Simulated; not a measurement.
# PtF6, r2SCANh: a self-consistent calculation at fixed positions

Program: an electronic-structure code (development build), plane waves with its own PAW datasets. The cell is a crystal's, with a point defect. It was generated, and needn't be a real material.

## Input

Lengths are in Å, energies in eV and positions fractional. Keys for the starting density, mixing and convergence are left out.

```yaml
crystal:
  lattice:
    - [2.439027, 4.324164, 0.013524]
    - [-2.514904, 4.367972, 0.038545]
    - [0.002147, -2.86957, 4.562513]
  atoms:
    - { symbol: Pt, position: [0.961352, 0.046915, 0.032243] }
    - { symbol: F, position: [0.22848, 0.647454, 0.724661] }
    - { symbol: F, position: [0.862577, 0.224228, 0.6811] }
    - { symbol: F, position: [0.59666, 0.907189, 0.746039] }
    - { symbol: F, position: [0.739243, 0.336538, 0.214598] }
    - { symbol: F, position: [0.115108, 0.727259, 0.249138] }
    - { symbol: F, position: [0.368288, 0.09585, 0.268415] }
kpoints:
  mp_grid: { grid: [3, 3, 2], shift: [0, 0, 0] }
magnetization:
  spin_polarized: false
scf:
  occupations: { method: cold, width: 0.0359 }
hamiltonian:
  pseudopotentials: { kind: paw }
  xc: r2scanh
basis:
  ecutwfc: 500
```

## Result

The hybrid ran on the mesh above. Its free energy and density were then corrected to a 5×4×4 mesh, by adding the change that an r2SCAN run showed between the two meshes.

- Free energy: -17377.5849 eV per cell, -2482.5121 eV per atom (its zero depends on the PAW datasets)
- Valence electrons: 60
- k-points at the start of the run: 10
- Spin: not polarised

Electrons near each atom are the smooth valence density's integral over a sphere (radii in Å: Pt 1.40, F 0.96). The spheres may overlap, only waves up to 11 Å⁻¹ are summed, and the values aren't ionic charges.

| Atom | Electrons |
|---|---|
| Pt 1 | 18.23 |
| F 2 | 6.55 |
| F 3 | 6.53 |
| F 4 | 6.60 |
| F 5 | 7.12 |
| F 6 | 6.57 |
| F 7 | 6.63 |

Long-wave Fourier components of the smooth valence density, as the integral over the cell of the density times exp(-iG·r), in electrons:

| h k l | d, Å | Re | Im |
|---|---|---|---|
| 0 0 1 | 4.580 | 10.2 | -2.94 |
| 0 1 0 | 4.152 | 15.9 | -4.04 |
| 1 1 -1 | 4.129 | 12.3 | 1.85 |
| 1 0 0 | 4.076 | 12.4 | 2.59 |
| 1 1 0 | 3.692 | 18.1 | 1.60 |
| 0 1 -1 | 3.643 | 15.6 | -1.36 |
| 1 0 -1 | 3.632 | 13.9 | 6.54 |
| 0 1 1 | 2.712 | 3.03 | -2.75 |
| 1 1 -2 | 2.679 | 7.05 | 7.68 |
| 1 0 1 | 2.673 | 4.80 | 0.46 |
| 1 2 -1 | 2.520 | 2.49 | -2.57 |
| 2 1 -1 | 2.482 | -8.50 | 0.77 |
| 1 -1 0 | 2.477 | -9.77 | 4.31 |
| 1 1 1 | 2.335 | 6.72 | -1.77 |

This state isn't known to be the ground state.
